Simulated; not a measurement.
# PtV2O8Ba3, a composed functional: a self-consistent calculation at fixed positions

Program: an electronic-structure code (development build), plane waves with its own PAW datasets. The cell is disordered. It was generated, and needn't be a real material.

## Input

Lengths are in Å, energies in eV and positions fractional. Keys for the starting density, mixing and convergence are left out.

```yaml
crystal:
  lattice:
    - [5.629328, -0.373243, 1.374945]
    - [0.282575, 6.929833, 0.386017]
    - [-1.377807, 1.087455, 5.868529]
  atoms:
    - { symbol: Pt, position: [0.770358, 0.608153, 0.621673] }
    - { symbol: V, position: [0.52728, 0.464435, 0.153753] }
    - { symbol: V, position: [0.532244, 0.830415, 0.270403] }
    - { symbol: O, position: [0.725014, 0.795039, 0.863503] }
    - { symbol: O, position: [0.832552, 0.056046, 0.230242] }
    - { symbol: O, position: [0.682336, 0.193377, 0.393218] }
    - { symbol: O, position: [0.125639, 0.147942, 0.039307] }
    - { symbol: O, position: [0.853231, 0.65796, 0.109357] }
    - { symbol: O, position: [0.438481, 0.030102, 0.500926] }
    - { symbol: O, position: [0.817617, 0.978658, 0.544912] }
    - { symbol: O, position: [0.174905, 0.713786, 0.406993] }
    - { symbol: Ba, position: [0.202965, 0.779399, 0.824115] }
    - { symbol: Ba, position: [0.110196, 0.307997, 0.485528] }
    - { symbol: Ba, position: [0.614304, 0.173872, 0.832637] }
kpoints:
  mp_grid: { grid: [3, 3, 3], shift: [0.0, 0.0, 0.5] }
magnetization:
  spin_polarized: false
scf:
  occupations: { method: fermi_dirac, width: 0.0148 }
  lower_state_search: "off"
hamiltonian:
  pseudopotentials: { kind: paw }
  xc: { exchange: b88, correlation: pbe }
basis:
  ecutwfc: 420
```

## Result

- Free energy: -40850.5005 eV per cell, -2917.8929 eV per atom (its zero depends on the PAW datasets)
- Energy extrapolated to zero smearing: -40850.4961 eV per cell
- Valence electrons: 122
- k-points at the start of the run: 14
- Spin: not polarised

Electrons near each atom are the smooth valence density's integral over a sphere (radii in Å: Pt 1.40, V 1.40, O 0.95, Ba 1.40). The spheres may overlap, only waves up to 11 Å⁻¹ are summed, and the values aren't ionic charges.

| Atom | Electrons |
|---|---|
| Pt 1 | 16.79 |
| V 2 | 11.72 |
| V 3 | 11.68 |
| O 4 | 5.44 |
| O 5 | 5.37 |
| O 6 | 5.45 |
| O 7 | 5.34 |
| O 8 | 5.39 |
| O 9 | 5.50 |
| O 10 | 5.43 |
| O 11 | 5.41 |
| Ba 12 | 7.41 |
| Ba 13 | 7.40 |
| Ba 14 | 7.46 |

Long-wave Fourier components of the smooth valence density, as its integral over the cell times exp(-iG·r), in electrons:

| h k l | d, Å | Re | Im |
|---|---|---|---|
| 0 1 0 | 6.774 | 3.09 | 15.0 |
| 0 0 1 | 5.974 | -12.7 | -8.68 |
| 1 0 0 | 5.806 | -11.1 | 26.5 |
| 0 1 1 | 5.071 | -6.86 | -3.56 |
| 1 -1 0 | 4.433 | 5.76 | -2.64 |
| 1 1 0 | 4.384 | -7.35 | -3.71 |
| 1 0 -1 | 4.164 | 0.81 | -15.9 |
| 1 0 1 | 4.163 | -6.44 | 5.84 |
| 0 1 -1 | 4.057 | 1.34 | 0.89 |
| 1 -1 -1 | 3.836 | -2.61 | -1.47 |
| 1 1 1 | 3.804 | 9.10 | -10.5 |
| 0 2 0 | 3.387 | -6.06 | -14.6 |
| 1 -1 1 | 3.336 | 27.5 | -2.23 |
| 1 1 -1 | 3.315 | 9.19 | 9.63 |

This state isn't known to be the ground state.
